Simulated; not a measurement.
# LaHg2O4I, BLYP: a self-consistent calculation at fixed positions

Program: an electronic-structure code (development build), plane waves with its own PAW datasets. The cell is a known structure type with other elements put in, then strained and with its atoms displaced. It was generated, and needn't be a real material.

## Input

Lengths are in Å, energies in eV and positions fractional. Keys for the starting density, mixing and convergence are left out.

```yaml
crystal:
  lattice:
    - [3.87409, 0.008621, -0.070475]
    - [0.008621, 3.960839, -0.062132]
    - [-0.170085, -0.149948, 9.607046]
  atoms:
    - { symbol: La, position: [0.957099, 0.975705, 0.982822] }
    - { symbol: Hg, position: [0.476426, 0.469745, 0.738407] }
    - { symbol: Hg, position: [0.510389, 0.502797, 0.268045] }
    - { symbol: O, position: [0.459869, 0.031139, 0.839707] }
    - { symbol: O, position: [0.038719, 0.466124, 0.851319] }
    - { symbol: O, position: [0.485873, 0.98238, 0.144921] }
    - { symbol: O, position: [0.99894, 0.530618, 0.147982] }
    - { symbol: I, position: [0.987584, 0.004349, 0.484213] }
kpoints:
  mp_grid: { grid: [5, 5, 2], shift: [0.5, 0.5, 0.5] }
magnetization:
  spin_polarized: false
scf:
  occupations: { method: fermi_dirac }
  lower_state_search: "off"
hamiltonian:
  pseudopotentials: { kind: paw }
  xc: blyp
basis:
  ecutwfc: 420
```

## Result

- Free energy: -43755.0989 eV per cell, -5469.3874 eV per atom (its zero depends on the PAW datasets)
- Energy extrapolated to zero smearing: -43754.9830 eV per cell
- Valence electrons: 92
- k-points at the start of the run: 25
- Spin: not polarised

Electrons near each atom are the smooth valence density's integral over a sphere (radii in Å: La 1.40, Hg 1.40, O 0.95, I 1.40). The spheres may overlap, only waves up to 11 Å⁻¹ are summed, and the values aren't ionic charges.

| Atom | Electrons |
|---|---|
| La 1 | 8.36 |
| Hg 2 | 18.65 |
| Hg 3 | 18.44 |
| O 4 | 5.67 |
| O 5 | 5.66 |
| O 6 | 5.54 |
| O 7 | 5.54 |
| I 8 | 15.03 |

Long-wave Fourier components of the smooth valence density, as its integral over the cell times exp(-iG·r), in electrons:

| h k l | d, Å | Re | Im |
|---|---|---|---|
| 0 0 1 | 9.599 | 3.99 | -0.15 |
| 0 0 2 | 4.799 | -18.6 | 5.11 |
| 0 1 0 | 3.959 | -11.1 | -2.53 |
| 1 0 0 | 3.872 | -11.4 | -1.62 |
| 0 1 -1 | 3.701 | -9.48 | 1.24 |
| 1 0 -1 | 3.636 | -8.11 | -0.30 |
| 0 1 1 | 3.621 | 1.85 | 0.91 |
| 1 0 1 | 3.547 | 1.09 | -1.84 |
| 0 0 3 | 3.200 | -16.4 | -3.45 |
| 0 1 -2 | 3.102 | 36.2 | 1.24 |
| 1 0 -2 | 3.068 | 38.4 | 1.67 |
| 0 1 2 | 3.009 | 40.2 | 4.22 |
| 1 0 2 | 2.962 | 38.8 | 5.73 |
| 1 1 0 | 2.773 | 18.3 | 4.66 |

This state isn't known to be the ground state.
